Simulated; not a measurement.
# Re2B4, LDA with spin-orbit coupling: a self-consistent calculation at fixed positions

Program: an electronic-structure code (development build), plane waves with its own PAW datasets. The cell matches entry 2310090 of the Crystallography Open Database, at 0.994 times its volume per atom.

## Input

Lengths are in Å, energies in eV and positions fractional. Keys for the starting density, mixing and convergence are left out.

```yaml
crystal:
  lattice:
    - [1.446925, 2.506144, 0.0]
    - [-1.446925, 2.506144, 0.0]
    - [0.0, 0.0, 7.462142]
  atoms:
    - { symbol: Re, position: [0.3333, 0.3334, 0.25] }
    - { symbol: Re, position: [0.6666, 0.6667, 0.75] }
    - { symbol: B, position: [0.3333, 0.3334, 0.548] }
    - { symbol: B, position: [0.6666, 0.6667, 0.048] }
    - { symbol: B, position: [0.3333, 0.3334, 0.952] }
    - { symbol: B, position: [0.6667, 0.6667, 0.452] }
kpoints:
  mp_grid: { grid: [7, 7, 3], shift: [0.0, 0.0, 0.5] }
magnetization:
  noncollinear: true
  spin_orbit: true
scf:
  occupations: { method: fermi_dirac }
hamiltonian:
  pseudopotentials: { kind: paw_fr }
  xc: lda
basis:
  ecutwfc: 420
```

## Result

- Free energy: -21868.7229 eV per cell, -3644.7871 eV per atom (its zero depends on the PAW datasets)
- Energy extrapolated to zero smearing: -21868.7005 eV per cell
- Valence electrons: 42
- k-points at the start of the run: 74
- Spin: spinor wavefunctions, with every site's spin moment under 0.01 μB

Electrons near each atom are the smooth valence density's integral over a sphere (radii in Å: Re 1.40, B 1.15). The spheres may overlap, only waves up to 11 Å⁻¹ are summed, and the values aren't ionic charges.

| Atom | Electrons |
|---|---|
| Re 1 | 14.24 |
| Re 2 | 14.24 |
| B 3 | 3.46 |
| B 4 | 3.46 |
| B 5 | 3.46 |
| B 6 | 3.46 |

Long-wave Fourier components of the smooth valence density, as its integral over the cell times exp(-iG·r), in electrons:

| h k l | d, Å | Re | Im |
|---|---|---|---|
| 0 0 2 | 3.731 | -14.0 | 0.00 |
| 0 1 0 | 2.506 | -8.62 | 0.00 |
| 1 0 0 | 2.506 | -8.62 | 0.00 |
| 1 1 0 | 2.506 | -8.62 | 0.00 |
| 0 1 1 | 2.376 | -9.62 | 0.00 |
| 0 1 -1 | 2.376 | 9.62 | 0.00 |
| 1 0 1 | 2.376 | -9.63 | 0.00 |
| 1 0 -1 | 2.376 | 9.62 | 0.00 |
| 1 1 1 | 2.376 | 9.63 | 0.00 |
| 1 1 -1 | 2.376 | -9.63 | 0.00 |
| 0 1 2 | 2.080 | 3.84 | 0.00 |
| 0 1 -2 | 2.080 | 3.84 | 0.00 |
| 1 0 2 | 2.080 | 3.84 | 0.00 |
| 1 0 -2 | 2.080 | 3.84 | 0.00 |

This state isn't known to be the ground state.
